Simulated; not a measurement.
# Sb3Ti2Ag, PBE with spin-orbit coupling: a self-consistent calculation at fixed positions

Program: an electronic-structure code (development build), plane waves with its own PAW datasets. The cell is a known structure type with other elements put in, at an estimated volume. It was generated, and needn't be a real material.

## Input

Lengths are in Å, energies in eV and positions fractional. Keys for the starting density, mixing and convergence are left out.

```yaml
crystal:
  lattice:
    - [3.96044, 0.0, 0.0]
    - [0.0, 3.96044, 0.0]
    - [0.0, 0.0, 8.725222]
  atoms:
    - { symbol: Sb, position: [0.0, 0.5, 0.3835] }
    - { symbol: Sb, position: [0.5, 0.0, 0.6165] }
    - { symbol: Ti, position: [0.0, 0.5, 0.7315] }
    - { symbol: Ti, position: [0.5, 0.0, 0.2685] }
    - { symbol: Sb, position: [0.5, 0.5, 0.0] }
    - { symbol: Ag, position: [0.0, 0.0, 0.0] }
kpoints:
  mp_grid: { grid: [5, 5, 2], shift: [0.0, 0.0, 0.0] }
magnetization:
  noncollinear: true
  spin_orbit: true
scf:
  occupations: { method: fermi_dirac }
hamiltonian:
  pseudopotentials: { kind: paw_fr }
  xc: pbe
basis:
  ecutwfc: 420
```

## Result

- Free energy: -32054.4702 eV per cell, -5342.4117 eV per atom (its zero depends on the PAW datasets)
- Energy extrapolated to zero smearing: -32054.3900 eV per cell
- Valence electrons: 88
- k-points at the start of the run: 12
- Spin: spinor wavefunctions, with every site's spin moment under 0.01 μB

Electrons near each atom are the smooth valence density's integral over a sphere (radii in Å: Sb 1.40, Ti 1.40, Ag 1.40). The spheres may overlap, only waves up to 11 Å⁻¹ are summed, and the values aren't ionic charges.

| Atom | Electrons |
|---|---|
| Sb 1 | 13.10 |
| Sb 2 | 13.10 |
| Ti 3 | 10.62 |
| Ti 4 | 10.62 |
| Sb 5 | 13.17 |
| Ag 6 | 18.16 |

Long-wave Fourier components of the smooth valence density, as its integral over the cell times exp(-iG·r), in electrons:

| h k l | d, Å | Re | Im |
|---|---|---|---|
| 0 0 1 | 8.725 | 8.61 | 0.00 |
| 0 0 2 | 4.363 | 11.4 | 0.00 |
| 0 1 0 | 3.960 | 4.03 | 0.00 |
| 1 0 0 | 3.960 | 4.03 | 0.00 |
| 0 1 1 | 3.606 | 3.98 | -2.75 |
| 0 1 -1 | 3.606 | 3.98 | 2.75 |
| 1 0 1 | 3.606 | 3.98 | 2.75 |
| 1 0 -1 | 3.606 | 3.98 | -2.75 |
| 0 1 2 | 2.932 | 3.71 | -14.0 |
| 0 1 -2 | 2.932 | 3.71 | 14.0 |
| 1 0 2 | 2.932 | 3.71 | 14.0 |
| 1 0 -2 | 2.932 | 3.71 | -14.0 |
| 0 0 3 | 2.908 | 35.9 | 0.00 |
| 1 1 0 | 2.800 | -10.0 | 0.00 |

This state isn't known to be the ground state.
